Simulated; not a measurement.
# Li4Fe2Si2O8, PBE: a self-consistent calculation at fixed positions

Program: an electronic-structure code (development build), plane waves with its own PAW datasets. The cell is strained, with displaced atoms. It was generated, and needn't be a real material.

## Input

Lengths are in Å, energies in eV and positions fractional. Keys for the starting density, mixing and convergence are left out.

```yaml
crystal:
  lattice:
    - [6.153478, 0.037489, 0.11511]
    - [0.031958, 5.189591, -0.091628]
    - [0.091172, -0.085134, 4.985542]
  atoms:
    - { symbol: Li, position: [0.246614, 0.344319, 0.037729] }
    - { symbol: Li, position: [0.267697, 0.634442, 0.501658] }
    - { symbol: Li, position: [0.754392, 0.341868, 0.994103] }
    - { symbol: Li, position: [0.719379, 0.656078, 0.522806] }
    - { symbol: Fe, position: [0.48412, 0.840385, 0.999786] }
    - { symbol: Fe, position: [0.008189, 0.147282, 0.486027] }
    - { symbol: Si, position: [0.99534, 0.827762, 0.983633] }
    - { symbol: Si, position: [0.501959, 0.179898, 0.481133] }
    - { symbol: O, position: [0.222172, 0.69744, 0.887537] }
    - { symbol: O, position: [0.295431, 0.299022, 0.42027] }
    - { symbol: O, position: [0.796029, 0.695902, 0.926522] }
    - { symbol: O, position: [0.692746, 0.316019, 0.39955] }
    - { symbol: O, position: [0.008857, 0.125169, 0.931253] }
    - { symbol: O, position: [0.507983, 0.874075, 0.430036] }
    - { symbol: O, position: [0.500273, 0.145615, 0.865292] }
    - { symbol: O, position: [0.010765, 0.81837, 0.341176] }
kpoints:
  mp_grid: { grid: [3, 4, 4], shift: [0.5, 0.5, 0.5] }
magnetization:
  spin_polarized: false
scf:
  occupations: { method: fermi_dirac }
  lower_state_search: "off"
hamiltonian:
  pseudopotentials: { kind: paw }
  xc: pbe
basis:
  ecutwfc: 420
```

## Result

- Free energy: -15596.3281 eV per cell, -974.7705 eV per atom (its zero depends on the PAW datasets)
- Energy extrapolated to zero smearing: -15596.0537 eV per cell
- Valence electrons: 100
- k-points at the start of the run: 24
- Spin: not polarised

Electrons near each atom are the smooth valence density's integral over a sphere (radii in Å: Li 1.40, Fe 1.40, Si 1.40, O 0.95). The spheres may overlap, only waves up to 11 Å⁻¹ are summed, and the values aren't ionic charges.

| Atom | Electrons |
|---|---|
| Li 1 | 3.60 |
| Li 2 | 3.99 |
| Li 3 | 3.69 |
| Li 4 | 3.87 |
| Fe 5 | 16.30 |
| Fe 6 | 15.83 |
| Si 7 | 8.15 |
| Si 8 | 8.62 |
| O 9 | 5.90 |
| O 10 | 6.03 |
| O 11 | 5.99 |
| O 12 | 6.00 |
| O 13 | 5.86 |
| O 14 | 5.86 |
| O 15 | 5.77 |
| O 16 | 5.77 |

Long-wave Fourier components of the smooth valence density, as its integral over the cell times exp(-iG·r), in electrons:

| h k l | d, Å | Re | Im |
|---|---|---|---|
| 1 0 0 | 6.150 | -1.57 | -2.79 |
| 0 1 0 | 5.187 | 18.6 | 1.13 |
| 0 0 1 | 4.981 | 0.50 | -1.77 |
| 1 1 0 | 3.991 | 0.83 | -13.3 |
| 1 0 1 | 3.943 | -12.9 | -1.43 |
| 1 -1 0 | 3.939 | 0.49 | 10.4 |
| 1 0 -1 | 3.802 | -14.0 | 1.90 |
| 0 1 -1 | 3.657 | 2.92 | 20.5 |
| 0 1 1 | 3.531 | -1.45 | 20.2 |
| 1 -1 1 | 3.169 | -13.4 | -3.13 |
| 1 1 -1 | 3.119 | -9.84 | 0.40 |
| 1 1 1 | 3.110 | -9.49 | -3.01 |
| 2 0 0 | 3.075 | 20.0 | -0.34 |
| 1 -1 -1 | 3.017 | -11.6 | 2.80 |

This state isn't known to be the ground state.
